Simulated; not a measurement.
# Tl4O2, PBE: a self-consistent calculation at fixed positions

Program: an electronic-structure code (development build), plane waves with its own PAW datasets. The cell matches entry 1528007 of the Crystallography Open Database, at 1.026 times its volume per atom.

## Input

Lengths are in Å, energies in eV and positions fractional. Keys for the starting density, mixing and convergence are left out.

```yaml
crystal:
  lattice:
    - [1.773245, 3.071344, 0.0]
    - [-1.773245, 3.071344, 0.0]
    - [0.0, -2.047563, 12.722707]
  atoms:
    - { symbol: Tl, position: [0.29, 0.29, 0.87] }
    - { symbol: Tl, position: [0.71, 0.71, 0.13] }
    - { symbol: Tl, position: [0.123, 0.123, 0.369] }
    - { symbol: Tl, position: [0.877, 0.877, 0.631] }
    - { symbol: O, position: [0.417, 0.417, 0.251] }
    - { symbol: O, position: [0.583, 0.583, 0.749] }
kpoints:
  mp_grid: { grid: [6, 6, 2], shift: [0.5, 0.5, 0.5] }
magnetization:
  spin_polarized: false
scf:
  occupations: { method: fermi_dirac }
  lower_state_search: "off"
hamiltonian:
  pseudopotentials: { kind: paw }
  xc: pbe
basis:
  ecutwfc: 420
```

## Result

- Free energy: -46909.8689 eV per cell, -7818.3115 eV per atom (its zero depends on the PAW datasets)
- Energy extrapolated to zero smearing: -46909.8672 eV per cell
- Valence electrons: 64
- k-points at the start of the run: 21
- Spin: not polarised

Electrons near each atom are the smooth valence density's integral over a sphere (radii in Å: Tl 1.40, O 0.95). The spheres may overlap, only waves up to 11 Å⁻¹ are summed, and the values aren't ionic charges.

| Atom | Electrons |
|---|---|
| Tl 1 | 11.20 |
| Tl 2 | 11.20 |
| Tl 3 | 11.20 |
| Tl 4 | 11.20 |
| O 5 | 5.51 |
| O 6 | 5.51 |

Long-wave Fourier components of the smooth valence density, as its integral over the cell times exp(-iG·r), in electrons:

| h k l | d, Å | Re | Im |
|---|---|---|---|
| 0 0 1 | 12.723 | 0.04 | 0.00 |
| 0 0 2 | 6.361 | -14.3 | 0.00 |
| 0 0 3 | 4.241 | 0.42 | 0.00 |
| 0 0 4 | 3.181 | -19.7 | 0.00 |
| 0 1 0 | 3.062 | -1.35 | 0.00 |
| 1 0 0 | 3.062 | -1.35 | 0.00 |
| 1 1 -1 | 3.062 | -1.35 | 0.00 |
| 0 1 -1 | 3.032 | -7.39 | 0.00 |
| 1 0 -1 | 3.032 | -7.39 | 0.00 |
| 1 1 0 | 3.032 | -7.39 | 0.00 |
| 0 1 1 | 2.924 | -10.7 | 0.00 |
| 1 0 1 | 2.924 | -10.7 | 0.00 |
| 1 1 -2 | 2.924 | -10.7 | 0.00 |
| 0 1 -2 | 2.849 | -14.8 | 0.00 |

This state isn't known to be the ground state.
